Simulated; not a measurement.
# Sr2S2Co2F2, PBE: a self-consistent calculation at fixed positions

Program: an electronic-structure code (development build), plane waves with its own PAW datasets. The cell is a known structure type with other elements put in, at an estimated volume. It was generated, and needn't be a real material.

## Input

Lengths are in Å, energies in eV and positions fractional. Keys for the starting density, mixing and convergence are left out.

```yaml
crystal:
  lattice:
    - [3.88246544, 0.0, 0.0]
    - [0.0, 3.88246544, 0.0]
    - [0.0, 0.0, 8.49804431]
  atoms:
    - { symbol: Sr, position: [0.25, 0.25, 0.1677] }
    - { symbol: Sr, position: [0.75, 0.75, 0.8323] }
    - { symbol: S, position: [0.25, 0.25, 0.6648] }
    - { symbol: S, position: [0.75, 0.75, 0.3352] }
    - { symbol: Co, position: [0.25, 0.75, 0.0] }
    - { symbol: Co, position: [0.75, 0.25, 0.0] }
    - { symbol: F, position: [0.25, 0.75, 0.5] }
    - { symbol: F, position: [0.75, 0.25, 0.5] }
kpoints:
  mp_grid: { grid: [5, 5, 2], shift: [0.5, 0.5, 0.5] }
magnetization:
  spin_polarized: false
scf:
  occupations: { method: fermi_dirac }
hamiltonian:
  pseudopotentials: { kind: paw }
  xc: pbe
basis:
  ecutwfc: 420
```

## Result

- Free energy: -20751.0285 eV per cell, -2593.8786 eV per atom (its zero depends on the PAW datasets)
- Energy extrapolated to zero smearing: -20750.8220 eV per cell
- Valence electrons: 80
- k-points at the start of the run: 6
- Spin: not polarised

Electrons near each atom are the smooth valence density's integral over a sphere (radii in Å: Sr 1.40, S 1.32, Co 1.39, F 0.96). The spheres may overlap, only waves up to 11 Å⁻¹ are summed, and the values aren't ionic charges.

| Atom | Electrons |
|---|---|
| Sr 1 | 8.56 |
| Sr 2 | 8.56 |
| S 3 | 4.91 |
| S 4 | 4.91 |
| Co 5 | 16.91 |
| Co 6 | 16.91 |
| F 7 | 6.55 |
| F 8 | 6.55 |

Long-wave Fourier components of the smooth valence density, as its integral over the cell times exp(-iG·r), in electrons:

| h k l | d, Å | Re | Im |
|---|---|---|---|
| 0 0 1 | 8.498 | 22.2 | 0.00 |
| 0 0 2 | 4.249 | 31.0 | 0.00 |
| 0 1 1 | 3.531 | -3.99 | 0.00 |
| 0 1 -1 | 3.531 | 3.99 | 0.00 |
| 1 0 1 | 3.531 | -3.99 | 0.00 |
| 1 0 -1 | 3.531 | 3.99 | 0.00 |
| 0 1 2 | 2.866 | -11.5 | 0.00 |
| 0 1 -2 | 2.866 | 11.5 | 0.00 |
| 1 0 2 | 2.866 | -11.5 | 0.00 |
| 1 0 -2 | 2.866 | 11.5 | 0.00 |
| 0 0 3 | 2.833 | 9.98 | 0.00 |
| 1 1 0 | 2.745 | 22.0 | 0.00 |
| 1 -1 0 | 2.745 | -22.0 | 0.00 |
| 1 1 1 | 2.612 | 11.4 | 0.00 |

This state isn't known to be the ground state.
